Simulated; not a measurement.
# Sn2S6, PBE: a self-consistent calculation at fixed positions

Program: an electronic-structure code (development build), plane waves with its own PAW datasets. The cell is a known structure type with other elements put in, at an estimated volume. It was generated, and needn't be a real material.

## Input

Lengths are in Å, energies in eV and positions fractional. Keys for the starting density, mixing and convergence are left out.

```yaml
crystal:
  lattice:
    - [5.549311, 0.0, 0.0]
    - [0.0, 5.549311, 0.0]
    - [0.0, 0.0, 5.549311]
  atoms:
    - { symbol: Sn, position: [0.0, 0.0, 0.0] }
    - { symbol: Sn, position: [0.5, 0.5, 0.5] }
    - { symbol: S, position: [0.25, 0.0, 0.5] }
    - { symbol: S, position: [0.5, 0.75, 0.0] }
    - { symbol: S, position: [0.75, 0.0, 0.5] }
    - { symbol: S, position: [0.5, 0.25, 0.0] }
    - { symbol: S, position: [0.0, 0.5, 0.75] }
    - { symbol: S, position: [0.0, 0.5, 0.25] }
kpoints:
  mp_grid: { grid: [3, 3, 3], shift: [0.5, 0.5, 0.5] }
magnetization:
  spin_polarized: false
scf:
  occupations: { method: gaussian, width: 0.2301 }
  lower_state_search: "off"
hamiltonian:
  pseudopotentials: { kind: paw }
  xc: pbe
basis:
  ecutwfc: 420
```

## Result

- Free energy: -17456.8635 eV per cell, -2182.1079 eV per atom (its zero depends on the PAW datasets)
- Energy extrapolated to zero smearing: -17456.6548 eV per cell
- Valence electrons: 64
- k-points at the start of the run: 4
- Spin: not polarised

Electrons near each atom are the smooth valence density's integral over a sphere (radii in Å: Sn 1.40, S 1.32). The spheres may overlap, only waves up to 11 Å⁻¹ are summed, and the values aren't ionic charges.

| Atom | Electrons |
|---|---|
| Sn 1 | 11.87 |
| Sn 2 | 11.87 |
| S 3 | 4.97 |
| S 4 | 4.97 |
| S 5 | 4.97 |
| S 6 | 4.97 |
| S 7 | 4.97 |
| S 8 | 4.97 |

Long-wave Fourier components of the smooth valence density, as its integral over the cell times exp(-iG·r), in electrons:

| h k l | d, Å | Re | Im |
|---|---|---|---|
| 0 1 1 | 3.924 | 12.2 | 0.00 |
| 0 1 -1 | 3.924 | 12.2 | 0.00 |
| 1 0 1 | 3.924 | 12.2 | 0.00 |
| 1 0 -1 | 3.924 | 12.2 | 0.00 |
| 1 1 0 | 3.924 | 12.2 | 0.00 |
| 1 -1 0 | 3.924 | 12.2 | 0.00 |
| 0 0 2 | 2.775 | 19.1 | 0.00 |
| 0 2 0 | 2.775 | 19.1 | 0.00 |
| 2 0 0 | 2.775 | 19.1 | 0.00 |
| 0 1 2 | 2.482 | 6.74 | 0.00 |
| 0 1 -2 | 2.482 | 6.74 | 0.00 |
| 0 2 1 | 2.482 | -6.74 | 0.00 |
| 0 2 -1 | 2.482 | -6.74 | 0.00 |
| 1 0 2 | 2.482 | -6.74 | 0.00 |

This state isn't known to be the ground state.
